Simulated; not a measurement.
# Hg2N4In4Sn, PBE: a self-consistent calculation at fixed positions

Program: an electronic-structure code (development build), plane waves with its own PAW datasets. The cell is a crystal's, with a point defect. It was generated, and needn't be a real material.

## Input

Lengths are in Å, energies in eV and positions fractional. Keys for the starting density, mixing and convergence are left out.

```yaml
crystal:
  lattice:
    - [4.244112, 4.260596, -0.008532]
    - [4.191341, -4.199293, -4.265515]
    - [-4.192503, 4.217519, -4.284902]
  atoms:
    - { symbol: Hg, position: [0.00355, 0.995047, 0.003166] }
    - { symbol: Hg, position: [0.998685, 0.497528, 0.494794] }
    - { symbol: "N", position: [0.253221, 0.875476, 0.12903] }
    - { symbol: "N", position: [0.243763, 0.375113, 0.627468] }
    - { symbol: "N", position: [0.753328, 0.624291, 0.378864] }
    - { symbol: "N", position: [0.75514, 0.123609, 0.875564] }
    - { symbol: In, position: [0.255192, 0.371059, 0.122433] }
    - { symbol: In, position: [0.251496, 0.880083, 0.620349] }
    - { symbol: In, position: [0.745053, 0.124395, 0.374894] }
    - { symbol: In, position: [0.743956, 0.622704, 0.877989] }
    - { symbol: Sn, position: [0.751873, 0.867601, 0.650529] }
kpoints:
  mp_grid: { grid: [3, 3, 3], shift: [0.0, 0.5, 0.0] }
magnetization:
  spin_polarized: false
scf:
  occupations: { method: fermi_dirac }
  lower_state_search: "off"
hamiltonian:
  pseudopotentials: { kind: paw }
  xc: pbe
basis:
  ecutwfc: 420
```

## Result

- Free energy: -57562.1683 eV per cell, -5232.9244 eV per atom (its zero depends on the PAW datasets)
- Energy extrapolated to zero smearing: -57562.0172 eV per cell
- Valence electrons: 126
- k-points at the start of the run: 14
- Spin: not polarised

Electrons near each atom are the smooth valence density's integral over a sphere (radii in Å: Hg 1.40, N 1.02, In 1.40, Sn 1.40). The spheres may overlap, only waves up to 11 Å⁻¹ are summed, and the values aren't ionic charges.

| Atom | Electrons |
|---|---|
| Hg 1 | 18.82 |
| Hg 2 | 18.84 |
| N 3 | 4.35 |
| N 4 | 4.34 |
| N 5 | 4.52 |
| N 6 | 4.56 |
| In 7 | 11.20 |
| In 8 | 11.30 |
| In 9 | 11.24 |
| In 10 | 11.28 |
| Sn 11 | 12.44 |

Long-wave Fourier components of the smooth valence density, as its integral over the cell times exp(-iG·r), in electrons:

| h k l | d, Å | Re | Im |
|---|---|---|---|
| 0 0 1 | 6.950 | -7.24 | 8.82 |
| 0 1 0 | 6.929 | 8.66 | 8.85 |
| 1 0 0 | 6.014 | 34.2 | 11.5 |
| 0 1 -1 | 5.940 | 36.2 | -10.8 |
| 1 0 1 | 4.558 | -9.10 | -6.89 |
| 1 1 0 | 4.542 | -8.01 | 6.41 |
| 1 -1 0 | 4.542 | 8.30 | 5.94 |
| 1 0 -1 | 4.537 | 8.21 | -6.07 |
| 0 1 1 | 4.275 | -0.42 | 1.47 |
| 1 -1 1 | 4.234 | 41.9 | 2.36 |
| 1 1 -1 | 4.218 | 19.8 | 2.38 |
| 0 1 -2 | 3.598 | -8.45 | 6.23 |
| 0 2 -1 | 3.589 | 7.39 | -4.44 |
| 1 1 1 | 3.489 | 27.3 | -8.25 |

This state isn't known to be the ground state.
